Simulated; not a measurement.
# N6Mg6B2, r2SCAN: a self-consistent calculation at fixed positions

Program: an electronic-structure code (development build), plane waves with its own PAW datasets. The cell is strained, with displaced atoms. It was generated, and needn't be a real material.

## Input

Lengths are in Å, energies in eV and positions fractional. Keys for the starting density, mixing and convergence are left out.

```yaml
crystal:
  lattice:
    - [1.77023, 2.987529, 0.029191]
    - [-1.733922, 2.966572, 0.028496]
    - [0.003143, 0.150675, 15.198734]
  atoms:
    - { symbol: "N", position: [0.354209, 0.334415, 0.245814] }
    - { symbol: "N", position: [0.656507, 0.655994, 0.748303] }
    - { symbol: "N", position: [0.993306, 0.002378, 0.081221] }
    - { symbol: "N", position: [0.010376, 0.010083, 0.58109] }
    - { symbol: "N", position: [0.018717, 0.980425, 0.413424] }
    - { symbol: "N", position: [0.008, 0.006511, 0.915587] }
    - { symbol: Mg, position: [0.341513, 0.317076, 0.119102] }
    - { symbol: Mg, position: [0.656648, 0.673379, 0.619003] }
    - { symbol: Mg, position: [0.342125, 0.32015, 0.374595] }
    - { symbol: Mg, position: [0.669455, 0.653076, 0.87655] }
    - { symbol: Mg, position: [0.971861, 0.991939, 0.254307] }
    - { symbol: Mg, position: [0.99927, 0.997833, 0.74875] }
    - { symbol: B, position: [0.996636, 0.013064, 0.998654] }
    - { symbol: B, position: [0.973127, 0.029464, 0.50219] }
kpoints:
  mp_grid: { grid: [6, 6, 2], shift: [0.5, 0.5, 0.0] }
magnetization:
  spin_polarized: false
scf:
  occupations: { method: fermi_dirac }
  lower_state_search: "off"
hamiltonian:
  pseudopotentials: { kind: paw }
  xc: r2scan
basis:
  ecutwfc: 500
```

## Result

- Free energy: -14193.1262 eV per cell, -1013.7947 eV per atom (its zero depends on the PAW datasets)
- Energy extrapolated to zero smearing: -14193.1262 eV per cell
- Valence electrons: 96
- k-points at the start of the run: 36
- Spin: not polarised

Electrons near each atom are the smooth valence density's integral over a sphere (radii in Å: N 1.02, Mg 1.40, B 1.15). The spheres may overlap, only waves up to 11 Å⁻¹ are summed, and the values aren't ionic charges.

| Atom | Electrons |
|---|---|
| N 1 | 5.10 |
| N 2 | 5.09 |
| N 3 | 5.36 |
| N 4 | 5.43 |
| N 5 | 5.23 |
| N 6 | 5.35 |
| Mg 7 | 9.75 |
| Mg 8 | 9.71 |
| Mg 9 | 9.78 |
| Mg 10 | 9.74 |
| Mg 11 | 9.83 |
| Mg 12 | 9.76 |
| B 13 | 5.08 |
| B 14 | 4.91 |

Long-wave Fourier components of the smooth valence density, as the integral over the cell of the density times exp(-iG·r), in electrons:

| h k l | d, Å | Re | Im |
|---|---|---|---|
| 0 0 1 | 15.197 | -0.13 | -0.10 |
| 0 0 2 | 7.598 | -12.2 | 0.30 |
| 0 0 3 | 5.066 | 1.07 | 0.30 |
| 0 0 4 | 3.799 | -11.7 | -2.51 |
| 0 0 5 | 3.039 | -1.20 | 0.78 |
| 1 0 0 | 3.036 | 11.7 | 1.20 |
| 0 1 0 | 3.004 | 13.9 | -0.79 |
| 1 0 1 | 2.983 | -21.2 | 0.80 |
| 1 1 0 | 2.977 | 13.9 | 0.37 |
| 1 0 -1 | 2.971 | 21.4 | -0.49 |
| 0 1 1 | 2.952 | -23.4 | -2.14 |
| 0 1 -1 | 2.941 | 22.0 | 0.07 |
| 1 1 1 | 2.932 | 25.4 | 1.20 |
| 1 1 -1 | 2.910 | -25.5 | -0.55 |

This state isn't known to be the ground state.
